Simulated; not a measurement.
# Ga2SiMn3Ho3, r2SCAN: a self-consistent calculation at fixed positions

Program: an electronic-structure code (development build), plane waves with its own PAW datasets. The cell matches entry 1532928 of the Crystallography Open Database, at 1.046 times its volume per atom.

## Input

Lengths are in Å, energies in eV and positions fractional. Keys for the starting density, mixing and convergence are left out.

```yaml
crystal:
  lattice:
    - [3.525056, 6.105576, 0.0]
    - [-3.525056, 6.105576, 0.0]
    - [0.0, 0.0, 4.303777]
  atoms:
    - { symbol: Ga, position: [0.3333, 0.3334, 0.0] }
    - { symbol: Ga, position: [0.6667, 0.6666, 0.0] }
    - { symbol: Si, position: [0.0, 0.0, 0.5] }
    - { symbol: Mn, position: [0.237, 0.763, 0.0] }
    - { symbol: Mn, position: [0.763, 0.0, 0.0] }
    - { symbol: Mn, position: [0.0, 0.237, 0.0] }
    - { symbol: Ho, position: [0.567, 0.433, 0.5] }
    - { symbol: Ho, position: [0.433, 0.0, 0.5] }
    - { symbol: Ho, position: [0.0, 0.567, 0.5] }
kpoints:
  mp_grid: { grid: [3, 3, 4], shift: [0.0, 0.0, 0.5] }
magnetization:
  spin_polarized: false
scf:
  occupations: { method: fermi_dirac }
  lower_state_search: standard
hamiltonian:
  pseudopotentials: { kind: paw }
  xc: r2scan
basis:
  ecutwfc: 500
```

## Result

- Free energy: -53912.8119 eV per cell, -5990.3124 eV per atom (its zero depends on the PAW datasets)
- Energy extrapolated to zero smearing: -53912.0805 eV per cell
- Valence electrons: 138
- k-points at the start of the run: 18 (the crystal's symmetry wasn't imposed)
- Spin: not polarised

Electrons near each atom are the smooth valence density's integral over a sphere (radii in Å: Ga 1.40, Si 1.40, Mn 1.40, Ho 1.40). The spheres may overlap, only waves up to 11 Å⁻¹ are summed, and the values aren't ionic charges.

| Atom | Electrons |
|---|---|
| Ga 1 | 12.20 |
| Ga 2 | 12.20 |
| Si 3 | 3.16 |
| Mn 4 | 14.17 |
| Mn 5 | 14.17 |
| Mn 6 | 14.17 |
| Ho 7 | 18.89 |
| Ho 8 | 18.89 |
| Ho 9 | 18.89 |

Long-wave Fourier components of the smooth valence density, as its integral over the cell times exp(-iG·r), in electrons:

| h k l | d, Å | Re | Im |
|---|---|---|---|
| 0 1 0 | 6.106 | -8.21 | 0.00 |
| 1 0 0 | 6.106 | -8.19 | 0.00 |
| 1 1 0 | 6.106 | -8.19 | 0.00 |
| 0 0 1 | 4.304 | 7.19 | 0.01 |
| 1 -1 0 | 3.525 | -5.34 | -2.53 |
| 1 2 0 | 3.525 | -5.34 | -2.53 |
| 2 1 0 | 3.525 | -5.34 | 2.53 |
| 0 1 1 | 3.518 | 14.0 | 0.00 |
| 0 1 -1 | 3.518 | 14.0 | 0.00 |
| 1 0 1 | 3.518 | 14.0 | 0.00 |
| 1 0 -1 | 3.518 | 14.0 | 0.00 |
| 1 1 1 | 3.518 | 14.0 | 0.00 |
| 1 1 -1 | 3.518 | 14.0 | 0.00 |
| 0 2 0 | 3.053 | 13.6 | 0.00 |

This state isn't known to be the ground state.
